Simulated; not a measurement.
# S4Cs2Pd3, r2SCAN: a self-consistent calculation at fixed positions

Program: an electronic-structure code (development build), plane waves with its own PAW datasets. The cell is strained, with displaced atoms. It was generated, and needn't be a real material.

## Input

Lengths are in Å, energies in eV and positions fractional. Keys for the starting density, mixing and convergence are left out.

```yaml
crystal:
  lattice:
    - [3.243412, 0.080454, 5.560449]
    - [3.171159, -6.893353, -0.062804]
    - [3.047281, -0.10356, -5.443022]
  atoms:
    - { symbol: S, position: [0.547343, 0.225329, 0.215009] }
    - { symbol: S, position: [0.222623, 0.206014, 0.558874] }
    - { symbol: S, position: [0.424688, 0.772667, 0.777303] }
    - { symbol: S, position: [0.790237, 0.786265, 0.436669] }
    - { symbol: Cs, position: [0.147194, 0.687852, 0.139706] }
    - { symbol: Cs, position: [0.836774, 0.326742, 0.84828] }
    - { symbol: Pd, position: [0.501155, 0.994831, 0.518585] }
    - { symbol: Pd, position: [0.002885, 0.008963, 0.488896] }
    - { symbol: Pd, position: [0.498491, 0.000813, 0.015651] }
kpoints:
  mp_grid: { grid: [4, 3, 4], shift: [0.5, 0.5, 0.5] }
magnetization:
  spin_polarized: false
scf:
  occupations: { method: fermi_dirac }
  lower_state_search: "off"
hamiltonian:
  pseudopotentials: { kind: paw }
  xc: r2scan
basis:
  ecutwfc: 500
```

## Result

- Free energy: -35959.9483 eV per cell, -3995.5498 eV per atom (its zero depends on the PAW datasets)
- Energy extrapolated to zero smearing: -35959.9478 eV per cell
- Valence electrons: 96
- k-points at the start of the run: 24
- Spin: not polarised

Electrons near each atom are the smooth valence density's integral over a sphere (radii in Å: S 1.32, Cs 1.40, Pd 1.40). The spheres may overlap, only waves up to 11 Å⁻¹ are summed, and the values aren't ionic charges.

| Atom | Electrons |
|---|---|
| S 1 | 5.39 |
| S 2 | 5.57 |
| S 3 | 5.39 |
| S 4 | 5.48 |
| Cs 5 | 6.69 |
| Cs 6 | 6.68 |
| Pd 7 | 17.41 |
| Pd 8 | 17.58 |
| Pd 9 | 17.59 |

Long-wave Fourier components of the smooth valence density, as the integral over the cell of the density times exp(-iG·r), in electrons:

| h k l | d, Å | Re | Im |
|---|---|---|---|
| 0 1 0 | 6.879 | 47.4 | -0.11 |
| 1 0 -1 | 5.496 | -13.8 | 1.50 |
| 1 0 0 | 5.162 | -15.2 | -0.80 |
| 1 1 0 | 5.126 | -15.4 | -1.21 |
| 0 1 1 | 5.046 | -17.2 | -0.77 |
| 0 0 1 | 4.965 | -14.7 | -0.60 |
| 1 -1 -1 | 4.368 | -20.7 | 0.61 |
| 1 1 -1 | 4.223 | -19.6 | 2.06 |
| 1 -1 0 | 3.552 | -17.5 | -0.62 |
| 0 2 1 | 3.530 | -17.4 | 0.57 |
| 1 2 0 | 3.517 | -18.6 | -1.51 |
| 0 1 -1 | 3.447 | -17.3 | 1.34 |
| 0 2 0 | 3.439 | 21.6 | -0.65 |
| 2 0 -1 | 3.151 | -0.38 | 2.00 |

This state isn't known to be the ground state.
